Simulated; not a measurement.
# Rb2PtCl6, r2SCAN: a self-consistent calculation at fixed positions

Program: an electronic-structure code (development build), plane waves with its own PAW datasets. The cell is a slab in vacuum. It was generated, and needn't be a real material.

## Input

Lengths are in Å, energies in eV and positions fractional. Keys for the starting density, mixing and convergence are left out.

```yaml
crystal:
  lattice:
    - [7.253285, 0.0, 0.0]
    - [0.138163, -7.139049, 0.0]
    - [0.0, 0.0, 14.71387]
  atoms:
    - { symbol: Rb, position: [0.855279, 0.591018, 0.252704] }
    - { symbol: Rb, position: [0.368588, 0.133983, 0.253055] }
    - { symbol: Pt, position: [0.896248, 0.121568, 0.07508] }
    - { symbol: Cl, position: [0.09976, 0.374749, 0.072792] }
    - { symbol: Cl, position: [0.899752, 0.107594, 0.242981] }
    - { symbol: Cl, position: [0.639273, 0.879918, 0.077051] }
    - { symbol: Cl, position: [0.362151, 0.615223, 0.249527] }
    - { symbol: Cl, position: [0.638547, 0.386122, 0.071406] }
    - { symbol: Cl, position: [0.097661, 0.925386, 0.082475] }
kpoints:
  mp_grid: { grid: [3, 3, 1], shift: [0.0, 0.0, 0.0] }
magnetization:
  spin_polarized: false
scf:
  occupations: { method: fermi_dirac }
  lower_state_search: "off"
hamiltonian:
  pseudopotentials: { kind: paw }
  xc: r2scan
basis:
  ecutwfc: 500
```

## Result

- Free energy: -25602.3109 eV per cell, -2844.7012 eV per atom (its zero depends on the PAW datasets)
- Energy extrapolated to zero smearing: -25602.1567 eV per cell
- Valence electrons: 78
- k-points at the start of the run: 5
- Spin: not polarised

Electrons near each atom are the smooth valence density's integral over a sphere (radii in Å: Rb 1.40, Pt 1.40, Cl 1.28). The spheres may overlap, only waves up to 11 Å⁻¹ are summed, and the values aren't ionic charges.

| Atom | Electrons |
|---|---|
| Rb 1 | 7.43 |
| Rb 2 | 7.43 |
| Pt 3 | 17.05 |
| Cl 4 | 6.16 |
| Cl 5 | 6.14 |
| Cl 6 | 6.09 |
| Cl 7 | 6.13 |
| Cl 8 | 6.09 |
| Cl 9 | 6.54 |

Long-wave Fourier components of the smooth valence density, as its integral over the cell times exp(-iG·r), in electrons:

| h k l | d, Å | Re | Im |
|---|---|---|---|
| 0 0 1 | 14.714 | 40.1 | -51.3 |
| 0 0 2 | 7.357 | -3.81 | -33.8 |
| 1 0 0 | 7.252 | 15.2 | 11.3 |
| 0 1 0 | 7.139 | 11.2 | -13.7 |
| 1 0 1 | 6.505 | 17.5 | 3.71 |
| 1 0 -1 | 6.505 | 8.60 | 18.1 |
| 0 1 1 | 6.423 | 4.51 | -16.0 |
| 0 1 -1 | 6.423 | 17.3 | -6.50 |
| 1 0 2 | 5.165 | 16.4 | -4.15 |
| 1 0 -2 | 5.165 | -1.95 | 19.2 |
| 1 1 0 | 5.137 | 13.1 | -5.01 |
| 0 1 2 | 5.123 | -2.15 | -16.4 |
| 0 1 -2 | 5.123 | 16.4 | 4.02 |
| 1 -1 0 | 5.039 | 5.60 | 13.1 |

This state isn't known to be the ground state.
